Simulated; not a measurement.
# Ni2HoSi2, a composed functional: a self-consistent calculation at fixed positions

Program: an electronic-structure code (development build), plane waves with its own PAW datasets. The cell matches entry 1537823 of the Crystallography Open Database, at 1.032 times its volume per atom.

## Input

Lengths are in Å, energies in eV and positions fractional. Keys for the starting density, mixing and convergence are left out.

```yaml
crystal:
  lattice:
    - [-1.99012535, 1.99012535, 4.81460747]
    - [1.99012535, -1.99012535, 4.81460747]
    - [1.99012535, 1.99012535, -4.81460747]
  atoms:
    - { symbol: Ni, position: [0.75, 0.25, 0.5] }
    - { symbol: Ni, position: [0.25, 0.75, 0.5] }
    - { symbol: Ho, position: [0.0, 0.0, 0.0] }
    - { symbol: Si, position: [0.39, 0.39, 0.0] }
    - { symbol: Si, position: [0.61, 0.61, 0.0] }
kpoints:
  mp_grid: { grid: [5, 5, 6], shift: [0.0, 0.0, 0.0] }
magnetization:
  spin_polarized: false
scf:
  occupations: { method: fermi_dirac }
  lower_state_search: "off"
hamiltonian:
  pseudopotentials: { kind: paw }
  xc: { exchange: rpw86, correlation: pbe }
basis:
  ecutwfc: 420
```

## Result

- Free energy: -24415.9270 eV per cell, -4883.1854 eV per atom (its zero depends on the PAW datasets)
- Energy extrapolated to zero smearing: -24415.5584 eV per cell
- Valence electrons: 65
- k-points at the start of the run: 48
- Spin: not polarised

Electrons near each atom are the smooth valence density's integral over a sphere (radii in Å: Ni 1.38, Ho 1.40, Si 1.40). The spheres may overlap, only waves up to 11 Å⁻¹ are summed, and the values aren't ionic charges.

| Atom | Electrons |
|---|---|
| Ni 1 | 17.75 |
| Ni 2 | 17.75 |
| Ho 3 | 19.02 |
| Si 4 | 3.82 |
| Si 5 | 3.82 |

Long-wave Fourier components of the smooth valence density, as its integral over the cell times exp(-iG·r), in electrons:

| h k l | d, Å | Re | Im |
|---|---|---|---|
| 1 1 -1 | 4.815 | -13.8 | 0.00 |
| 1 0 -1 | 3.678 | 12.6 | 0.00 |
| 0 1 0 | 3.678 | 12.6 | 0.00 |
| 0 1 -1 | 3.678 | 12.6 | 0.00 |
| 1 0 0 | 3.678 | 12.6 | 0.00 |
| 0 0 1 | 2.814 | -11.6 | 0.00 |
| 1 -1 0 | 2.814 | -11.6 | 0.00 |
| 2 1 -2 | 2.498 | 12.2 | 0.00 |
| 1 2 -2 | 2.498 | 12.2 | 0.00 |
| 1 2 -1 | 2.498 | 12.2 | 0.00 |
| 2 1 -1 | 2.498 | 12.2 | 0.00 |
| 1 1 -2 | 2.430 | 35.8 | 0.00 |
| 2 0 -1 | 2.430 | 35.8 | 0.00 |
| 0 2 -1 | 2.430 | 35.8 | 0.00 |

This state isn't known to be the ground state.
